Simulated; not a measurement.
# Bi, r2SCAN: a self-consistent calculation at fixed positions

Program: an electronic-structure code (development build), plane waves with its own PAW datasets. The system is an isolated atom, molecule or cluster in a periodic box.

## Input

Lengths are in Å, energies in eV and positions fractional. Keys for the starting density, mixing and convergence are left out.

```yaml
crystal:
  lattice:
    - [10.686203, 0.0, 0.0]
    - [0.0, 10.686203, 0.0]
    - [0.0, 0.0, 10.686203]
  atoms:
    - { symbol: Bi, position: [0.5, 0.5, 0.5], spin: 1.97 }
kpoints:
  mp_grid: { grid: [1, 1, 1], shift: [0.0, 0.0, 0.0] }
magnetization:
  spin_polarized: true
scf:
  occupations: { method: fermi_dirac }
  lower_state_search: "off"
hamiltonian:
  pseudopotentials: { kind: paw }
  xc: r2scan
basis:
  ecutwfc: 500
```

## Result

- Free energy: -12408.7725 eV per cell, -12408.7725 eV per atom (its zero depends on the PAW datasets)
- Valence electrons: 15
- Spin: collinear
- Total spin moment of the cell: about 3.0 μB

Electrons near each atom are the smooth valence density's integral over a sphere (radii in Å: Bi 1.40). The spheres may overlap, only waves up to 11 Å⁻¹ are summed, and the values aren't ionic charges. The spin moments are the program's own, from other spheres that don't overlap.

| Atom | Electrons | Spin moment, μB |
|---|---|---|
| Bi 1 | 12.68 | 3.00 |

Long-wave Fourier components of the smooth valence density, as its integral over the cell times exp(-iG·r), in electrons:

| h k l | d, Å | Re | Im |
|---|---|---|---|
| 0 0 1 | 10.686 | -14.1 | 0.00 |
| 0 1 0 | 10.686 | -14.1 | 0.00 |
| 1 0 0 | 10.686 | -14.1 | 0.00 |
| 0 1 1 | 7.556 | 13.3 | 0.00 |
| 0 1 -1 | 7.556 | 13.3 | 0.00 |
| 1 0 1 | 7.556 | 13.3 | 0.00 |
| 1 0 -1 | 7.556 | 13.3 | 0.00 |
| 1 1 0 | 7.556 | 13.3 | 0.00 |
| 1 -1 0 | 7.556 | 13.3 | 0.00 |
| 1 1 1 | 6.170 | -12.5 | 0.00 |
| 1 1 -1 | 6.170 | -12.5 | 0.00 |
| 1 -1 1 | 6.170 | -12.5 | 0.00 |
| 1 -1 -1 | 6.170 | -12.5 | 0.00 |
| 0 0 2 | 5.343 | 11.9 | 0.00 |

This state isn't known to be the ground state.
